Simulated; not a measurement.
# MnBi2Te4, PBE: a self-consistent calculation at fixed positions

Program: an electronic-structure code (development build), plane waves with its own PAW datasets. The cell is strained, with displaced atoms. It was generated, and needn't be a real material.

## Input

Lengths are in Å, energies in eV and positions fractional. Keys for the starting density, mixing and convergence are left out.

```yaml
crystal:
  lattice:
    - [2.159115, 3.722168, 0.18485]
    - [-2.13576, 3.708684, 0.199104]
    - [-0.05264, -1.779407, 13.716744]
  atoms:
    - { symbol: Mn, position: [0.002666, 0.005726, 0.992041] }
    - { symbol: Bi, position: [0.37906, 0.463892, 0.273222] }
    - { symbol: Bi, position: [0.577324, 0.625385, 0.718741] }
    - { symbol: Te, position: [0.10589, 0.190916, 0.383711] }
    - { symbol: Te, position: [0.848666, 0.836557, 0.596766] }
    - { symbol: Te, position: [0.279182, 0.335297, 0.889206] }
    - { symbol: Te, position: [0.711253, 0.648422, 0.127839] }
kpoints:
  mp_grid: { grid: [5, 5, 2], shift: [0.5, 0.5, 0.0] }
magnetization:
  spin_polarized: false
scf:
  occupations: { method: fermi_dirac }
  lower_state_search: "off"
hamiltonian:
  pseudopotentials: { kind: paw }
  xc: pbe
basis:
  ecutwfc: 420
```

## Result

- Free energy: -56608.8370 eV per cell, -8086.9767 eV per atom (its zero depends on the PAW datasets)
- Energy extrapolated to zero smearing: -56608.6588 eV per cell
- Valence electrons: 109
- k-points at the start of the run: 26
- Spin: not polarised

Electrons near each atom are the smooth valence density's integral over a sphere (radii in Å: Mn 1.40, Bi 1.40, Te 1.40). The spheres may overlap, only waves up to 11 Å⁻¹ are summed, and the values aren't ionic charges.

| Atom | Electrons |
|---|---|
| Mn 1 | 13.97 |
| Bi 2 | 12.85 |
| Bi 3 | 12.81 |
| Te 4 | 14.18 |
| Te 5 | 14.16 |
| Te 6 | 14.04 |
| Te 7 | 14.07 |

Long-wave Fourier components of the smooth valence density, as its integral over the cell times exp(-iG·r), in electrons:

| h k l | d, Å | Re | Im |
|---|---|---|---|
| 0 0 1 | 13.790 | 8.16 | -2.10 |
| 0 0 2 | 6.895 | -2.05 | 0.72 |
| 0 0 3 | 4.597 | 18.1 | 7.12 |
| 1 0 0 | 3.726 | 6.68 | -0.28 |
| 1 1 0 | 3.709 | -3.23 | -3.49 |
| 0 1 0 | 3.708 | -6.90 | 2.68 |
| 1 1 -1 | 3.653 | 11.7 | 1.69 |
| 1 0 -1 | 3.638 | 4.96 | -0.92 |
| 0 1 -1 | 3.610 | 6.13 | -7.37 |
| 1 0 1 | 3.557 | -6.42 | -5.47 |
| 0 1 1 | 3.552 | -10.4 | 2.19 |
| 1 1 1 | 3.514 | -1.75 | -3.15 |
| 0 0 4 | 3.447 | -13.7 | 3.53 |
| 1 1 -2 | 3.377 | 2.17 | 2.52 |

This state isn't known to be the ground state.
